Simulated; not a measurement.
# Pb2Ag4Zr2S8, a composed functional: a self-consistent calculation at fixed positions

Program: an electronic-structure code (development build), plane waves with its own PAW datasets. The cell is a known structure type with other elements put in, then strained and with its atoms displaced. It was generated, and needn't be a real material.

## Input

Lengths are in Å, energies in eV and positions fractional. Keys for the starting density, mixing and convergence are left out.

```yaml
crystal:
  lattice:
    - [0.019197, 7.917371, -0.106808]
    - [7.464723, -3.940625, 0.079341]
    - [2.114602, 0.08812, -6.281943]
  atoms:
    - { symbol: Pb, position: [0.620359, 0.02032, 0.71888] }
    - { symbol: Pb, position: [0.38434, 0.990505, 0.268879] }
    - { symbol: Ag, position: [0.630839, 0.518469, 0.75423] }
    - { symbol: Ag, position: [0.099428, 0.504852, 0.722928] }
    - { symbol: Ag, position: [0.375993, 0.507866, 0.240978] }
    - { symbol: Ag, position: [0.880219, 0.510746, 0.249336] }
    - { symbol: Zr, position: [0.124504, 0.003568, 0.751135] }
    - { symbol: Zr, position: [0.880592, 0.990893, 0.250337] }
    - { symbol: S, position: [0.198353, 0.197551, 0.971039] }
    - { symbol: S, position: [0.998103, 0.79947, 0.500617] }
    - { symbol: S, position: [0.774974, 0.785852, 0.011869] }
    - { symbol: S, position: [0.002738, 0.21052, 0.496834] }
    - { symbol: S, position: [0.440652, 0.203138, 0.547719] }
    - { symbol: S, position: [0.214345, 0.780278, 0.96771] }
    - { symbol: S, position: [0.560727, 0.783752, 0.449888] }
    - { symbol: S, position: [0.750808, 0.204068, 0.041056] }
kpoints:
  mp_grid: { grid: [3, 3, 3], shift: [0.5, 0.5, 0.0] }
magnetization:
  spin_polarized: false
scf:
  occupations: { method: fermi_dirac }
  lower_state_search: "off"
hamiltonian:
  pseudopotentials: { kind: paw }
  xc: { exchange: r2scan, correlation: pbesol }
basis:
  ecutwfc: 500
```

## Result

- Free energy: -70005.2817 eV per cell, -4375.3301 eV per atom (its zero depends on the PAW datasets)
- Energy extrapolated to zero smearing: -70005.2807 eV per cell
- Valence electrons: 176
- k-points at the start of the run: 14
- Spin: not polarised

Electrons near each atom are the smooth valence density's integral over a sphere (radii in Å: Pb 1.40, Ag 1.40, Zr 1.40, S 1.32). The spheres may overlap, only waves up to 11 Å⁻¹ are summed, and the values aren't ionic charges.

| Atom | Electrons |
|---|---|
| Pb 1 | 11.92 |
| Pb 2 | 11.92 |
| Ag 3 | 17.76 |
| Ag 4 | 17.74 |
| Ag 5 | 17.75 |
| Ag 6 | 17.78 |
| Zr 7 | 10.13 |
| Zr 8 | 10.00 |
| S 9 | 5.49 |
| S 10 | 5.47 |
| S 11 | 5.41 |
| S 12 | 5.40 |
| S 13 | 5.50 |
| S 14 | 5.39 |
| S 15 | 5.46 |
| S 16 | 5.37 |

Long-wave Fourier components of the smooth valence density, as its integral over the cell times exp(-iG·r), in electrons:

| h k l | d, Å | Re | Im |
|---|---|---|---|
| 0 1 0 | 7.092 | -14.2 | 4.45 |
| 1 -1 0 | 6.923 | -0.47 | -2.55 |
| 1 0 0 | 6.900 | 3.78 | 2.62 |
| 0 0 1 | 6.287 | -4.78 | -0.24 |
| 0 1 1 | 5.678 | 1.92 | 0.85 |
| 1 0 1 | 5.120 | 0.97 | 3.12 |
| 1 -1 -1 | 4.991 | -1.35 | -1.24 |
| 1 -1 1 | 4.378 | 6.42 | -2.49 |
| 1 0 -1 | 4.285 | 2.19 | -1.04 |
| 0 1 -1 | 4.105 | -5.19 | 0.26 |
| 1 -2 0 | 4.066 | -5.00 | -2.25 |
| 1 1 0 | 4.052 | -7.32 | -1.81 |
| 2 -1 0 | 3.958 | -3.95 | -1.15 |
| 1 1 1 | 3.956 | 7.42 | -3.63 |

This state isn't known to be the ground state.
